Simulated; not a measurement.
# FeO3Sr, r2SCAN with spin-orbit coupling: a self-consistent calculation at fixed positions

Program: an electronic-structure code (development build), plane waves with its own PAW datasets. The cell is a known structure type with other elements put in, then strained and with its atoms displaced. It was generated, and needn't be a real material.

## Input

Lengths are in Å, energies in eV and positions fractional. Keys for the starting density, mixing and convergence are left out.

```yaml
crystal:
  lattice:
    - [3.858892, 0.060142, 0.005582]
    - [0.060142, 4.020265, -0.049405]
    - [0.005582, -0.049405, 4.073839]
  atoms:
    - { symbol: Fe, position: [0.466296, 0.448959, 0.478606], spin: 4, spin_axis: [0.00137, -0.01213, 0.99993] }
    - { symbol: O, position: [0.479654, 0.563234, 0.035459] }
    - { symbol: O, position: [0.01749, 0.502147, 0.520859] }
    - { symbol: O, position: [0.518348, 0.938669, 0.463833] }
    - { symbol: Sr, position: [0.986204, 0.012281, 0.007456] }
kpoints:
  mp_grid: { grid: [5, 5, 5], shift: [0.0, 0.0, 0.5] }
magnetization:
  noncollinear: true
  spin_orbit: true
scf:
  occupations: { method: fermi_dirac, width: 0.024 }
hamiltonian:
  pseudopotentials: { kind: paw_fr }
  xc: r2scan
basis:
  ecutwfc: 500
```

## Result

- Free energy: -9743.1608 eV per cell, -1948.6322 eV per atom (its zero depends on the PAW datasets)
- Energy extrapolated to zero smearing: -9743.1597 eV per cell
- Valence electrons: 44
- k-points at the start of the run: 125
- Spin: spinor wavefunctions
- Total spin moment of the cell: about (0.0, -0.1, 4.0) μB

Electrons near each atom are the smooth valence density's integral over a sphere (radii in Å: Fe 1.40, O 0.95, Sr 1.40). The spheres may overlap, only waves up to 11 Å⁻¹ are summed, and the values aren't ionic charges. The spin moments are the program's own, under a smooth weight round each atom that overlaps its neighbours', so an atom can show some of a neighbour's spin and they needn't add up to the total.

| Atom | Electrons | Spin moment (x, y, z), μB |
|---|---|---|
| Fe 1 | 16.27 | 0.01, -0.04, 3.33 |
| O 2 | 5.63 | 0.00, 0.00, 0.33 |
| O 3 | 5.70 | 0.00, -0.01, 0.55 |
| O 4 | 5.63 | 0.00, -0.01, 0.36 |
| Sr 5 | 8.01 | 0.00, 0.00, 0.01 |

Long-wave Fourier components of the smooth valence density, as the integral over the cell of the density times exp(-iG·r), in electrons:

| h k l | d, Å | Re | Im |
|---|---|---|---|
| 0 0 1 | 4.073 | -11.6 | -3.67 |
| 0 1 0 | 4.018 | -11.1 | -0.45 |
| 1 0 0 | 3.857 | -11.4 | -2.77 |
| 0 1 -1 | 2.896 | 10.8 | 2.49 |
| 1 1 0 | 2.826 | 9.25 | 3.80 |
| 0 1 1 | 2.826 | 11.1 | 3.64 |
| 1 0 1 | 2.805 | 10.1 | 5.78 |
| 1 0 -1 | 2.796 | 10.6 | -1.59 |
| 1 -1 0 | 2.741 | 10.3 | 4.10 |
| 1 1 -1 | 2.338 | 5.42 | -3.52 |
| 1 1 1 | 2.306 | 5.62 | -6.89 |
| 1 -1 1 | 2.294 | 4.05 | -0.62 |
| 1 -1 -1 | 2.254 | 2.69 | 3.03 |
| 0 0 2 | 2.037 | 19.1 | 1.24 |

This state isn't known to be the ground state.
